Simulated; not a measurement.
# Eu2Os3B5, a composed functional: a self-consistent calculation at fixed positions

Program: an electronic-structure code (development build), plane waves with its own PAW datasets. The cell matches entry 1511542 of the Crystallography Open Database, at 1.029 times its volume per atom.

## Input

Lengths are in Å, energies in eV and positions fractional. Keys for the starting density, mixing and convergence are left out.

```yaml
crystal:
  lattice:
    - [6.69332317, 2.05494107, 0.0]
    - [6.69332317, -2.05494107, 0.0]
    - [6.04027491, 0.0, -5.36280561]
  atoms:
    - { symbol: Eu, position: [0.0527, 0.6183, 0.5611] }
    - { symbol: Eu, position: [0.3817, 0.9473, 0.4389] }
    - { symbol: Os, position: [0.868, 0.4004, 0.1359] }
    - { symbol: Os, position: [0.5996, 0.132, 0.8641] }
    - { symbol: B, position: [0.474, 0.47, 0.935] }
    - { symbol: B, position: [0.53, 0.526, 0.065] }
    - { symbol: Os, position: [0.0, 0.0, 0.0] }
    - { symbol: B, position: [0.733, 0.267, 0.5] }
    - { symbol: B, position: [0.358, 0.932, 0.023] }
    - { symbol: B, position: [0.068, 0.642, 0.977] }
kpoints:
  mp_grid: { grid: [5, 5, 4], shift: [0.5, 0.5, 0.0] }
magnetization:
  spin_polarized: false
scf:
  occupations: { method: fermi_dirac }
  lower_state_search: "off"
hamiltonian:
  pseudopotentials: { kind: paw }
  xc: { exchange: b88, correlation: none }
basis:
  ecutwfc: 420
```

## Result

- Free energy: -52033.6796 eV per cell, -5203.3680 eV per atom (its zero depends on the PAW datasets)
- Energy extrapolated to zero smearing: -52033.2733 eV per cell
- Valence electrons: 97
- k-points at the start of the run: 33
- Spin: not polarised

Electrons near each atom are the smooth valence density's integral over a sphere (radii in Å: Eu 1.40, Os 1.40, B 1.15). The spheres may overlap, only waves up to 11 Å⁻¹ are summed, and the values aren't ionic charges.

| Atom | Electrons |
|---|---|
| Eu 1 | 14.76 |
| Eu 2 | 14.76 |
| Os 3 | 15.28 |
| Os 4 | 15.28 |
| B 5 | 3.37 |
| B 6 | 3.37 |
| Os 7 | 15.10 |
| B 8 | 3.21 |
| B 9 | 3.19 |
| B 10 | 3.19 |

Long-wave Fourier components of the smooth valence density, as its integral over the cell times exp(-iG·r), in electrons:

| h k l | d, Å | Re | Im |
|---|---|---|---|
| 1 1 1 | 6.644 | -6.78 | 0.00 |
| 0 0 1 | 5.363 | 11.8 | 0.00 |
| 1 1 0 | 4.444 | 2.61 | 0.00 |
| 1 1 2 | 3.946 | -2.69 | 0.00 |
| 1 0 0 | 3.730 | 8.64 | 2.85 |
| 0 1 0 | 3.730 | 8.64 | -2.85 |
| 0 1 1 | 3.645 | 5.07 | -11.3 |
| 1 0 1 | 3.645 | 5.07 | 11.3 |
| 2 2 2 | 3.322 | -3.67 | 0.00 |
| 2 2 1 | 2.991 | 14.0 | 0.00 |
| 1 2 1 | 2.965 | 12.2 | 33.2 |
| 2 1 1 | 2.965 | 12.2 | -33.2 |
| 1 2 2 | 2.840 | 5.51 | -8.47 |
| 2 1 2 | 2.840 | 5.51 | 8.47 |

This state isn't known to be the ground state.
